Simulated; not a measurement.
# UAu2Si2, r2SCAN: a self-consistent calculation at fixed positions

Program: an electronic-structure code (development build), plane waves with its own PAW datasets. The cell matches entry 1510463 of the Crystallography Open Database, at 1.038 times its volume per atom.

## Input

Lengths are in Å, energies in eV and positions fractional. Keys for the starting density, mixing and convergence are left out.

```yaml
crystal:
  lattice:
    - [-2.14114687, 2.14114687, 5.1895851]
    - [2.14114687, -2.14114687, 5.1895851]
    - [2.14114687, 2.14114687, -5.1895851]
  atoms:
    - { symbol: U, position: [0.0, 0.0, 0.0] }
    - { symbol: Au, position: [0.75, 0.25, 0.5] }
    - { symbol: Au, position: [0.25, 0.75, 0.5] }
    - { symbol: Si, position: [0.375, 0.375, 0.0] }
    - { symbol: Si, position: [0.625, 0.625, 0.0] }
kpoints:
  mp_grid: { grid: [5, 5, 6], shift: [0.5, 0.5, 0.0] }
magnetization:
  spin_polarized: false
scf:
  occupations: { method: fermi_dirac }
hamiltonian:
  pseudopotentials: { kind: paw }
  xc: r2scan
basis:
  ecutwfc: 500
```

## Result

- Free energy: -41704.6030 eV per cell, -8340.9206 eV per atom (its zero depends on the PAW datasets)
- Energy extrapolated to zero smearing: -41704.4615 eV per cell
- Valence electrons: 60
- k-points at the start of the run: 48
- Spin: not polarised

Electrons near each atom are the smooth valence density's integral over a sphere (radii in Å: U 1.40, Au 1.40, Si 1.40). The spheres may overlap, only waves up to 11 Å⁻¹ are summed, and the values aren't ionic charges.

| Atom | Electrons |
|---|---|
| U 1 | 10.74 |
| Au 2 | 18.16 |
| Au 3 | 18.16 |
| Si 4 | 3.57 |
| Si 5 | 3.57 |

Long-wave Fourier components of the smooth valence density, as the integral over the cell of the density times exp(-iG·r), in electrons:

| h k l | d, Å | Re | Im |
|---|---|---|---|
| 1 1 -1 | 5.190 | -22.0 | 0.00 |
| 0 1 0 | 3.959 | 5.11 | 0.00 |
| 0 1 -1 | 3.959 | 5.10 | 0.00 |
| 1 0 0 | 3.959 | 5.11 | 0.00 |
| 1 0 -1 | 3.959 | 5.10 | 0.00 |
| 0 0 1 | 3.028 | -16.1 | 0.00 |
| 1 -1 0 | 3.028 | -16.1 | 0.00 |
| 1 2 -2 | 2.691 | 5.45 | 0.00 |
| 1 2 -1 | 2.691 | 5.46 | 0.00 |
| 2 1 -2 | 2.691 | 5.45 | 0.00 |
| 2 1 -1 | 2.691 | 5.46 | 0.00 |
| 0 2 -1 | 2.615 | 24.7 | 0.00 |
| 1 1 0 | 2.615 | 24.7 | 0.00 |
| 1 1 -2 | 2.615 | 24.7 | 0.00 |

This state isn't known to be the ground state.
